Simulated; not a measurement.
# PtF6Zn, PBE: a self-consistent calculation at fixed positions

Program: an electronic-structure code (development build), plane waves with its own PAW datasets. The cell is strained, with displaced atoms. It was generated, and needn't be a real material.

## Input

Lengths are in Å, energies in eV and positions fractional. Keys for the starting density, mixing and convergence are left out.

```yaml
crystal:
  lattice:
    - [2.464554, 4.3618, -0.075591]
    - [-2.38122, 4.313686, -0.037475]
    - [-0.063037, -2.952214, 4.493254]
  atoms:
    - { symbol: Pt, position: [0.999763, 0.991244, 0.999626] }
    - { symbol: F, position: [0.241609, 0.635814, 0.755384] }
    - { symbol: F, position: [0.854945, 0.233009, 0.728743] }
    - { symbol: F, position: [0.644678, 0.878952, 0.751398] }
    - { symbol: F, position: [0.768221, 0.358697, 0.258828] }
    - { symbol: F, position: [0.126408, 0.774452, 0.258479] }
    - { symbol: F, position: [0.346057, 0.130178, 0.250118] }
    - { symbol: Zn, position: [0.489793, 0.508338, 0.495913] }
kpoints:
  mp_grid: { grid: [5, 5, 4], shift: [0.0, 0.5, 0.5] }
magnetization:
  spin_polarized: false
scf:
  occupations: { method: fermi_dirac }
  lower_state_search: "off"
hamiltonian:
  pseudopotentials: { kind: paw }
  xc: pbe
basis:
  ecutwfc: 420
```

## Result

- Free energy: -20687.5252 eV per cell, -2585.9407 eV per atom (its zero depends on the PAW datasets)
- Energy extrapolated to zero smearing: -20687.5252 eV per cell
- Valence electrons: 72
- k-points at the start of the run: 50
- Spin: not polarised

Electrons near each atom are the smooth valence density's integral over a sphere (radii in Å: Pt 1.40, F 0.96, Zn 1.40). The spheres may overlap, only waves up to 11 Å⁻¹ are summed, and the values aren't ionic charges.

| Atom | Electrons |
|---|---|
| Pt 1 | 18.58 |
| F 2 | 6.81 |
| F 3 | 6.77 |
| F 4 | 6.87 |
| F 5 | 6.79 |
| F 6 | 6.85 |
| F 7 | 6.84 |
| Zn 8 | 12.23 |

Long-wave Fourier components of the smooth valence density, as the integral over the cell of the density times exp(-iG·r), in electrons:

| h k l | d, Å | Re | Im |
|---|---|---|---|
| 0 0 1 | 4.454 | 2.66 | -0.25 |
| 1 1 -1 | 4.157 | 6.28 | 1.14 |
| 1 0 0 | 4.032 | 5.37 | -0.34 |
| 0 1 0 | 4.003 | 5.81 | 0.74 |
| 1 0 -1 | 3.639 | 27.1 | 0.63 |
| 1 1 0 | 3.594 | 27.6 | 1.00 |
| 0 1 -1 | 3.552 | 26.7 | 1.04 |
| 1 1 -2 | 2.681 | 12.8 | 0.05 |
| 0 1 1 | 2.614 | 12.1 | 0.94 |
| 1 0 1 | 2.596 | 10.6 | -1.01 |
| 2 1 -1 | 2.504 | 3.06 | 0.66 |
| 1 2 -1 | 2.462 | 3.06 | 0.86 |
| 1 -1 0 | 2.422 | 3.34 | 0.36 |
| 1 0 -2 | 2.292 | -1.47 | 0.22 |

This state isn't known to be the ground state.
